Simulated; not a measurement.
# Ba2YbCeO6, PBE +U: a self-consistent calculation at fixed positions

Program: an electronic-structure code (development build), plane waves with its own PAW datasets. The cell is a known structure type with other elements put in, at an estimated volume. It was generated, and needn't be a real material.

## Input

Lengths are in Å, energies in eV and positions fractional. Keys for the starting density, mixing and convergence are left out.

```yaml
crystal:
  lattice:
    - [0.0, 4.333894, 4.333894]
    - [4.333894, 0.0, 4.333894]
    - [4.333894, 4.333894, 0.0]
  atoms:
    - { symbol: Ba, position: [0.25, 0.25, 0.25] }
    - { symbol: Ba, position: [0.75, 0.75, 0.75] }
    - { symbol: Yb, position: [0.5, 0.5, 0.5], spin: 1.0 }
    - { symbol: Ce, position: [0.0, 0.0, 0.0], spin: 1.0 }
    - { symbol: O, position: [0.763, 0.237, 0.237] }
    - { symbol: O, position: [0.237, 0.763, 0.237] }
    - { symbol: O, position: [0.237, 0.763, 0.763] }
    - { symbol: O, position: [0.763, 0.237, 0.763] }
    - { symbol: O, position: [0.237, 0.237, 0.763] }
    - { symbol: O, position: [0.763, 0.763, 0.237] }
kpoints:
  mp_grid: { grid: [4, 4, 4], shift: [0.0, 0.0, 0.0] }
magnetization:
  spin_polarized: true
scf:
  occupations: { method: fermi_dirac }
hamiltonian:
  pseudopotentials: { kind: paw }
  xc: pbe
  hubbard:
    sites:
      - { species: Ce, l: f, u_eff: 4.64 }
      - { species: Yb, l: f, u_eff: 3.49 }
    projectors: all-electron-ortho-atomic
total_charge: 1
basis:
  ecutwfc: 420
```

## Result

- Free energy: -35693.2450 eV per cell, -3569.3245 eV per atom (its zero depends on the PAW datasets)
- Energy extrapolated to zero smearing: -35693.1404 eV per cell
- Valence electrons: 91
- k-points at the start of the run: 36 (the crystal's symmetry wasn't imposed)
- Spin: collinear
- Total spin moment of the cell: about 0.2 μB

Electrons near each atom are the smooth valence density's integral over a sphere (radii in Å: Ba 1.40, Yb 1.40, Ce 1.40, O 0.95). The spheres may overlap, only waves up to 11 Å⁻¹ are summed, and the values aren't ionic charges. The spin moments are the program's own, from other spheres that don't overlap.

| Atom | Electrons | Spin moment, μB |
|---|---|---|
| Ba 1 | 7.29 | 0.00 |
| Ba 2 | 7.29 | 0.00 |
| Yb 3 | 22.01 | 0.87 |
| Ce 4 | 10.21 | -0.08 |
| O 5 | 5.63 | -0.09 |
| O 6 | 5.63 | -0.09 |
| O 7 | 5.63 | -0.09 |
| O 8 | 5.63 | -0.09 |
| O 9 | 5.63 | -0.09 |
| O 10 | 5.63 | -0.09 |

Long-wave Fourier components of the smooth valence density, as its integral over the cell times exp(-iG·r), in electrons:

| h k l | d, Å | Re | Im |
|---|---|---|---|
| 0 0 1 | 5.004 | -9.39 | 0.00 |
| 0 1 0 | 5.004 | -9.39 | 0.00 |
| 1 0 0 | 5.004 | -9.39 | 0.00 |
| 1 1 1 | 5.004 | -9.39 | 0.00 |
| 0 1 1 | 4.334 | 26.0 | 0.00 |
| 1 0 1 | 4.334 | 26.0 | 0.00 |
| 1 1 0 | 4.334 | 26.0 | 0.00 |
| 1 2 1 | 3.064 | 19.3 | 0.00 |
| 2 1 1 | 3.064 | 19.3 | 0.00 |
| 0 1 -1 | 3.064 | 19.3 | 0.00 |
| 1 0 -1 | 3.064 | 19.3 | 0.00 |
| 1 1 2 | 3.064 | 19.3 | 0.00 |
| 1 -1 0 | 3.064 | 19.3 | 0.00 |
| 0 1 2 | 2.613 | -12.1 | 0.00 |

This state isn't known to be the ground state. An open f shell has many self-consistent states, and a run often ends in a higher one.
